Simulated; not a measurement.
# YbSn2Si2, a composed functional: a self-consistent calculation at fixed positions

Program: an electronic-structure code (development build), plane waves with its own PAW datasets. The cell is a known structure type with other elements put in, at an estimated volume. It was generated, and needn't be a real material.

## Input

Lengths are in Å, energies in eV and positions fractional. Keys for the starting density, mixing and convergence are left out.

```yaml
crystal:
  lattice:
    - [0.0, 4.532139, 0.0]
    - [4.532139, 0.0, 0.0]
    - [2.26607, 2.26607, -5.295058]
  atoms:
    - { symbol: Yb, position: [0.0, 0.0, 0.0] }
    - { symbol: Sn, position: [0.75, 0.25, 0.5] }
    - { symbol: Sn, position: [0.25, 0.75, 0.5] }
    - { symbol: Si, position: [0.375, 0.375, 0.25] }
    - { symbol: Si, position: [0.625, 0.625, 0.75] }
kpoints:
  mp_grid: { grid: [4, 4, 4], shift: [0.0, 0.0, 0.5] }
magnetization:
  spin_polarized: false
scf:
  occupations: { method: fermi_dirac }
  lower_state_search: "off"
hamiltonian:
  pseudopotentials: { kind: paw }
  xc: { exchange: rpbe, correlation: lda }
basis:
  ecutwfc: 420
```

## Result

- Free energy: -27371.9520 eV per cell, -5474.3904 eV per atom (its zero depends on the PAW datasets)
- Energy extrapolated to zero smearing: -27371.9062 eV per cell
- Valence electrons: 60
- k-points at the start of the run: 11
- Spin: not polarised

Electrons near each atom are the smooth valence density's integral over a sphere (radii in Å: Yb 1.40, Sn 1.40, Si 1.40). The spheres may overlap, only waves up to 11 Å⁻¹ are summed, and the values aren't ionic charges.

| Atom | Electrons |
|---|---|
| Yb 1 | 22.02 |
| Sn 2 | 12.54 |
| Sn 3 | 12.54 |
| Si 4 | 3.47 |
| Si 5 | 3.47 |

Long-wave Fourier components of the smooth valence density, as its integral over the cell times exp(-iG·r), in electrons:

| h k l | d, Å | Re | Im |
|---|---|---|---|
| 0 0 1 | 5.295 | -2.23 | 0.00 |
| 0 1 0 | 4.167 | 16.2 | 0.00 |
| 0 1 1 | 4.167 | 16.2 | 0.00 |
| 1 0 0 | 4.167 | 16.2 | 0.00 |
| 1 0 1 | 4.167 | 16.2 | 0.00 |
| 1 1 1 | 3.205 | 2.42 | 0.00 |
| 1 -1 0 | 3.205 | 2.42 | 0.00 |
| 0 1 2 | 2.785 | 17.0 | 0.00 |
| 1 0 2 | 2.785 | 17.0 | 0.00 |
| 0 1 -1 | 2.785 | 17.0 | 0.00 |
| 1 0 -1 | 2.785 | 17.0 | 0.00 |
| 1 1 0 | 2.742 | 30.7 | 0.00 |
| 1 1 2 | 2.742 | 30.7 | 0.00 |
| 1 -1 1 | 2.742 | 30.7 | 0.00 |

This state isn't known to be the ground state.
